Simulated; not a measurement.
# Gd2Al4, r2SCAN0: a self-consistent calculation at fixed positions

Program: an electronic-structure code (development build), plane waves with its own PAW datasets. The cell is a known structure type with other elements put in, then strained and with its atoms displaced. It was generated, and needn't be a real material.

## Input

Lengths are in Å, energies in eV and positions fractional. Keys for the starting density, mixing and convergence are left out.

```yaml
crystal:
  lattice:
    - [-0.158397, 4.182206, 4.313223]
    - [4.002383, -0.082458, 4.237285]
    - [3.990752, 4.094637, -0.070827]
  atoms:
    - { symbol: Gd, position: [0.126769, 0.113492, 0.11982], spin: 7.0 }
    - { symbol: Gd, position: [0.866071, 0.89253, 0.860614], spin: 7.0 }
    - { symbol: Al, position: [0.49513, 0.50382, 0.502691] }
    - { symbol: Al, position: [0.994553, 0.510339, 0.514079] }
    - { symbol: Al, position: [0.505605, 0.510719, 0.984884] }
    - { symbol: Al, position: [0.488071, 0.012253, 0.487496] }
kpoints:
  mp_grid: { grid: [2, 2, 2], shift: [0, 0, 0] }
magnetization:
  spin_polarized: true
scf:
  occupations: { method: fermi_dirac }
hamiltonian:
  pseudopotentials: { kind: paw }
  xc: r2scan0
basis:
  ecutwfc: 500
```

## Result

The hybrid ran on the mesh above. Its free energy and density were then corrected to a 4×4×4 mesh, by adding the change that an r2SCAN run showed between the two meshes.

- Free energy: -20851.9309 eV per cell, -3475.3218 eV per atom (its zero depends on the PAW datasets)
- Valence electrons: 48
- k-points at the start of the run: 8
- Spin: collinear
- Total spin moment of the cell: about 15.7 μB

Electrons near each atom are the smooth valence density's integral over a sphere (radii in Å: Gd 1.40, Al 1.40). The spheres may overlap, only waves up to 11 Å⁻¹ are summed, and the values aren't ionic charges. The spin moments are the program's own, from other spheres that don't overlap.

| Atom | Electrons | Spin moment, μB |
|---|---|---|
| Gd 1 | 15.60 | 7.73 |
| Gd 2 | 15.61 | 7.70 |
| Al 3 | 1.88 | 0.02 |
| Al 4 | 1.87 | 0.04 |
| Al 5 | 1.88 | 0.03 |
| Al 6 | 1.87 | 0.04 |

Long-wave Fourier components of the smooth valence density, as its integral over the cell times exp(-iG·r), in electrons:

| h k l | d, Å | Re | Im |
|---|---|---|---|
| 1 0 0 | 4.959 | 16.1 | 0.38 |
| 0 1 0 | 4.841 | 18.4 | -0.27 |
| 0 0 1 | 4.817 | 16.0 | 1.39 |
| 1 1 1 | 4.710 | -15.9 | -1.31 |
| 1 1 0 | 4.309 | 1.53 | -0.07 |
| 1 0 1 | 4.177 | -1.67 | 0.09 |
| 0 1 1 | 4.071 | 1.60 | -0.23 |
| 1 0 -1 | 3.012 | 20.7 | -0.79 |
| 2 1 1 | 2.999 | -20.5 | -1.91 |
| 0 1 -1 | 2.999 | 20.4 | -1.46 |
| 1 -1 0 | 2.977 | 20.3 | 0.75 |
| 1 2 1 | 2.909 | -19.8 | -0.82 |
| 1 1 2 | 2.857 | -19.5 | -2.44 |
| 2 1 0 | 2.614 | -12.9 | -0.28 |

This state isn't known to be the ground state.
